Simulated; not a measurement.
# O8Be2CuLi2, a composed functional: a self-consistent calculation at fixed positions

Program: an electronic-structure code (development build), plane waves with its own PAW datasets. The cell is a known structure type with other elements put in, then strained and with its atoms displaced. It was generated, and needn't be a real material.

## Input

Lengths are in Å, energies in eV and positions fractional. Keys for the starting density, mixing and convergence are left out.

```yaml
crystal:
  lattice:
    - [4.735734, -0.058186, 0.092846]
    - [2.06954, 4.887541, 0.095305]
    - [0.473434, 1.956459, 5.399542]
  atoms:
    - { symbol: O, position: [0.278857, 0.240378, 0.078308] }
    - { symbol: O, position: [0.733817, 0.751817, 0.918031] }
    - { symbol: Be, position: [0.281589, 0.003331, 0.336978] }
    - { symbol: Be, position: [0.737996, 0.022534, 0.669477] }
    - { symbol: Cu, position: [0.52233, 0.492999, 0.999394] }
    - { symbol: O, position: [0.865471, 0.223938, 0.359722] }
    - { symbol: O, position: [0.174523, 0.781198, 0.64448] }
    - { symbol: Li, position: [0.939777, 0.579004, 0.223627] }
    - { symbol: Li, position: [0.057078, 0.427219, 0.769457] }
    - { symbol: O, position: [0.240523, 0.729552, 0.198025] }
    - { symbol: O, position: [0.72045, 0.276358, 0.814467] }
    - { symbol: O, position: [0.642906, 0.794875, 0.436405] }
    - { symbol: O, position: [0.32261, 0.222269, 0.530656] }
kpoints:
  mp_grid: { grid: [4, 4, 4], shift: [0.5, 0.5, 0.5] }
magnetization:
  spin_polarized: false
scf:
  occupations: { method: gaussian, width: 0.2061 }
  lower_state_search: "off"
hamiltonian:
  pseudopotentials: { kind: paw }
  xc: { exchange: r2scan, correlation: pbesol }
basis:
  ecutwfc: 500
```

## Result

- Free energy: -11779.3820 eV per cell, -906.1063 eV per atom (its zero depends on the PAW datasets)
- Energy extrapolated to zero smearing: -11779.2308 eV per cell
- Valence electrons: 77
- k-points at the start of the run: 32
- Spin: not polarised

Electrons near each atom are the smooth valence density's integral over a sphere (radii in Å: O 0.95, Be 1.31, Cu 1.40, Li 1.40). The spheres may overlap, only waves up to 11 Å⁻¹ are summed, and the values aren't ionic charges.

| Atom | Electrons |
|---|---|
| O 1 | 5.61 |
| O 2 | 5.63 |
| Be 3 | 3.79 |
| Be 4 | 2.88 |
| Cu 5 | 19.07 |
| O 6 | 5.45 |
| O 7 | 5.40 |
| Li 8 | 4.11 |
| Li 9 | 3.57 |
| O 10 | 5.41 |
| O 11 | 5.55 |
| O 12 | 5.41 |
| O 13 | 5.38 |

Long-wave Fourier components of the smooth valence density, as its integral over the cell times exp(-iG·r), in electrons:

| h k l | d, Å | Re | Im |
|---|---|---|---|
| 0 0 1 | 5.367 | 12.9 | -0.96 |
| 0 1 0 | 4.597 | -15.4 | -0.93 |
| 1 0 0 | 4.379 | -14.0 | 0.99 |
| 0 1 1 | 4.326 | -19.6 | -1.12 |
| 1 1 0 | 3.995 | 10.8 | -2.13 |
| 1 1 1 | 3.707 | 9.38 | 1.73 |
| 1 0 -1 | 3.474 | -9.60 | 4.48 |
| 1 0 1 | 3.317 | -18.6 | 2.70 |
| 0 1 -1 | 3.006 | -19.6 | 0.16 |
| 1 1 -1 | 2.864 | 14.4 | -1.07 |
| 0 1 2 | 2.784 | -6.48 | -2.18 |
| 1 -1 0 | 2.709 | 10.9 | -2.73 |
| 1 -1 -1 | 2.688 | 11.8 | -4.19 |
| 0 0 2 | 2.683 | 12.9 | 2.09 |

This state isn't known to be the ground state.
